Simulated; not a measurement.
# CeZn2Mg, PBE: a self-consistent calculation at fixed positions

Program: an electronic-structure code (development build), plane waves with its own PAW datasets. The cell is strained, with displaced atoms. It was generated, and needn't be a real material.

## Input

Lengths are in Å, energies in eV and positions fractional. Keys for the starting density, mixing and convergence are left out.

```yaml
crystal:
  lattice:
    - [0.061032, 3.484174, 3.518046]
    - [3.592198, 0.061384, 3.517693]
    - [3.613306, 3.50493, 0.040276]
  atoms:
    - { symbol: Ce, position: [0.98812, 0.01138, 0.002934], spin: 1.68 }
    - { symbol: Zn, position: [0.240829, 0.241309, 0.264633], spin: 0.6 }
    - { symbol: Zn, position: [0.717266, 0.753274, 0.753304], spin: 0.6 }
    - { symbol: Mg, position: [0.483165, 0.52326, 0.514199], spin: 0.6 }
kpoints:
  mp_grid: { grid: [5, 5, 5], shift: [0.0, 0.5, 0.0] }
magnetization:
  spin_polarized: true
scf:
  occupations: { method: fermi_dirac, width: 0.0478 }
  lower_state_search: "off"
hamiltonian:
  pseudopotentials: { kind: paw }
  xc: pbe
basis:
  ecutwfc: 420
```

## Result

- Free energy: -15138.5026 eV per cell, -3784.6256 eV per atom (its zero depends on the PAW datasets)
- Valence electrons: 46
- Spin: collinear
- Total spin moment of the cell: about 0.7 μB

Electrons near each atom are the smooth valence density's integral over a sphere (radii in Å: Ce 1.40, Zn 1.40, Mg 1.40). The spheres may overlap, only waves up to 11 Å⁻¹ are summed, and the values aren't ionic charges. The spin moments are the program's own, from other spheres that don't overlap.

| Atom | Electrons | Spin moment, μB |
|---|---|---|
| Ce 1 | 9.36 | 0.60 |
| Zn 2 | 11.21 | 0.01 |
| Zn 3 | 11.21 | 0.01 |
| Mg 4 | 8.90 | 0.00 |

Long-wave Fourier components of the smooth valence density, as its integral over the cell times exp(-iG·r), in electrons:

| h k l | d, Å | Re | Im |
|---|---|---|---|
| 1 1 1 | 4.116 | 0.35 | 1.06 |
| 0 0 1 | 4.053 | -1.86 | 0.63 |
| 1 0 0 | 4.023 | -2.63 | -0.53 |
| 0 1 0 | 4.021 | -0.44 | 0.69 |
| 0 1 1 | 3.571 | -5.15 | -1.59 |
| 1 1 0 | 3.497 | -4.78 | -3.01 |
| 1 0 1 | 3.463 | -4.87 | -0.92 |
| 1 1 2 | 2.515 | 24.5 | -0.98 |
| 1 2 1 | 2.513 | 24.4 | -0.39 |
| 1 0 -1 | 2.485 | 24.1 | 4.33 |
| 2 1 1 | 2.475 | 23.9 | 3.31 |
| 1 -1 0 | 2.458 | 23.8 | 3.72 |
| 0 1 -1 | 2.447 | 24.1 | 0.57 |
| 1 2 2 | 2.166 | -4.44 | 1.88 |

This state isn't known to be the ground state. An open f shell has many self-consistent states, and a run often ends in a higher one.
